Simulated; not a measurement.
# Pt2Si2Nd, r2SCAN: a self-consistent calculation at fixed positions

Program: an electronic-structure code (development build), plane waves with its own PAW datasets. The cell is strained, with displaced atoms. It was generated, and needn't be a real material.

## Input

Lengths are in Å, energies in eV and positions fractional. Keys for the starting density, mixing and convergence are left out.

```yaml
crystal:
  lattice:
    - [-0.006997, 4.153489, -0.026575]
    - [4.495762, -0.006997, -0.104097]
    - [2.364645, 2.103948, -4.869935]
  atoms:
    - { symbol: Pt, position: [0.764484, 0.221543, 0.53382] }
    - { symbol: Pt, position: [0.253527, 0.702943, 0.489133] }
    - { symbol: Si, position: [0.347771, 0.371929, 0.255539] }
    - { symbol: Si, position: [0.676757, 0.646737, 0.721805] }
    - { symbol: Nd, position: [0.035275, 0.019443, 0.981606] }
kpoints:
  mp_grid: { grid: [5, 5, 4], shift: [0.5, 0.5, 0.0] }
magnetization:
  spin_polarized: true
scf:
  occupations: { method: cold, width: 0.0153 }
hamiltonian:
  pseudopotentials: { kind: paw }
  xc: r2scan
basis:
  ecutwfc: 500
```

## Result

- Free energy: -33701.4009 eV per cell, -6740.2802 eV per atom (its zero depends on the PAW datasets)
- Energy extrapolated to zero smearing: -33701.4009 eV per cell
- Valence electrons: 58
- k-points at the start of the run: 51
- Spin: collinear
- Total spin moment of the cell: about 3.4 μB

Electrons near each atom are the smooth valence density's integral over a sphere (radii in Å: Pt 1.40, Si 1.40, Nd 1.40). The spheres may overlap, only waves up to 11 Å⁻¹ are summed, and the values aren't ionic charges. The spin moments are the program's own, from other spheres that don't overlap.

| Atom | Electrons | Spin moment, μB |
|---|---|---|
| Pt 1 | 17.38 | 0.01 |
| Pt 2 | 17.37 | 0.01 |
| Si 3 | 3.76 | 0.00 |
| Si 4 | 4.00 | 0.00 |
| Nd 5 | 11.54 | 3.21 |

Long-wave Fourier components of the smooth valence density, as the integral over the cell of the density times exp(-iG·r), in electrons:

| h k l | d, Å | Re | Im |
|---|---|---|---|
| 0 0 1 | 4.800 | -19.5 | 3.24 |
| 0 1 1 | 4.146 | 11.6 | 0.79 |
| 0 1 0 | 3.995 | 4.67 | -1.31 |
| 1 0 1 | 3.830 | 0.92 | -0.29 |
| 1 0 0 | 3.794 | 7.26 | -1.76 |
| 1 -1 0 | 3.055 | -12.4 | 5.79 |
| 1 1 1 | 3.044 | -12.8 | -4.04 |
| 0 1 2 | 2.668 | 0.28 | 0.10 |
| 1 1 2 | 2.621 | 23.1 | 0.08 |
| 1 -1 -1 | 2.605 | 23.0 | -5.24 |
| 1 0 2 | 2.551 | 11.5 | -1.05 |
| 1 -1 1 | 2.551 | 22.2 | -6.45 |
| 0 1 -1 | 2.549 | 4.50 | -1.82 |
| 1 1 0 | 2.523 | 22.1 | 1.63 |

This state isn't known to be the ground state. An open f shell has many self-consistent states, and a run often ends in a higher one.
